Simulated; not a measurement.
# Ge8Sn6, r2SCAN: a self-consistent calculation at fixed positions

Program: an electronic-structure code (development build), plane waves with its own PAW datasets. The cell is a known structure type with other elements put in, at an estimated volume. It was generated, and needn't be a real material.

## Input

Lengths are in Å, energies in eV and positions fractional. Keys for the starting density, mixing and convergence are left out.

```yaml
crystal:
  lattice:
    - [-4.128862, 4.128862, 4.128862]
    - [4.128862, -4.128862, 4.128862]
    - [4.128862, 4.128862, -4.128862]
  atoms:
    - { symbol: Ge, position: [0.15, 0.15, 0.15] }
    - { symbol: Ge, position: [0.85, 0.5, 0.0] }
    - { symbol: Ge, position: [0.5, 0.0, 0.35] }
    - { symbol: Ge, position: [0.0, 0.85, 0.5] }
    - { symbol: Ge, position: [0.35, 0.5, 0.0] }
    - { symbol: Ge, position: [0.65, 0.65, 0.65] }
    - { symbol: Ge, position: [0.0, 0.35, 0.5] }
    - { symbol: Ge, position: [0.5, 0.0, 0.85] }
    - { symbol: Sn, position: [0.25, 0.625, 0.375] }
    - { symbol: Sn, position: [0.375, 0.25, 0.625] }
    - { symbol: Sn, position: [0.75, 0.875, 0.125] }
    - { symbol: Sn, position: [0.125, 0.75, 0.875] }
    - { symbol: Sn, position: [0.625, 0.375, 0.25] }
    - { symbol: Sn, position: [0.875, 0.125, 0.75] }
kpoints:
  mp_grid: { grid: [3, 3, 3], shift: [0.0, 0.0, 0.0] }
magnetization:
  spin_polarized: false
scf:
  occupations: { method: fermi_dirac, width: 0.0309 }
  lower_state_search: "off"
hamiltonian:
  pseudopotentials: { kind: paw }
  xc: r2scan
basis:
  ecutwfc: 500
```

## Result

- Free energy: -70647.8690 eV per cell, -5046.2764 eV per atom (its zero depends on the PAW datasets)
- Energy extrapolated to zero smearing: -70647.8486 eV per cell
- Valence electrons: 196
- k-points at the start of the run: 4
- Spin: not polarised

Electrons near each atom are the smooth valence density's integral over a sphere (radii in Å: Ge 1.40, Sn 1.40). The spheres may overlap, only waves up to 11 Å⁻¹ are summed, and the values aren't ionic charges.

| Atom | Electrons |
|---|---|
| Ge 1 | 12.90 |
| Ge 2 | 12.90 |
| Ge 3 | 12.90 |
| Ge 4 | 12.90 |
| Ge 5 | 12.90 |
| Ge 6 | 12.90 |
| Ge 7 | 12.90 |
| Ge 8 | 12.90 |
| Sn 9 | 12.29 |
| Sn 10 | 12.29 |
| Sn 11 | 12.29 |
| Sn 12 | 12.29 |
| Sn 13 | 12.29 |
| Sn 14 | 12.29 |

Long-wave Fourier components of the smooth valence density, as its integral over the cell times exp(-iG·r), in electrons:

| h k l | d, Å | Re | Im |
|---|---|---|---|
| 0 1 1 | 3.371 | -9.05 | 5.75 |
| 0 1 -2 | 3.371 | -9.05 | 5.75 |
| 0 2 -1 | 3.371 | 9.05 | 5.75 |
| 1 0 1 | 3.371 | -9.05 | 5.75 |
| 1 0 -2 | 3.371 | 9.05 | -5.75 |
| 1 1 0 | 3.371 | -9.05 | 5.75 |
| 1 1 -2 | 3.371 | 9.05 | -5.75 |
| 1 -2 0 | 3.371 | -9.05 | 5.75 |
| 1 -2 1 | 3.371 | 9.05 | -5.75 |
| 2 0 -1 | 3.371 | -9.05 | -5.75 |
| 2 -1 0 | 3.371 | 9.05 | 5.75 |
| 2 -1 -1 | 3.371 | 9.05 | 5.75 |
| 0 0 2 | 2.920 | 10.4 | 0.00 |
| 0 2 0 | 2.920 | 10.4 | 0.00 |

This state isn't known to be the ground state.
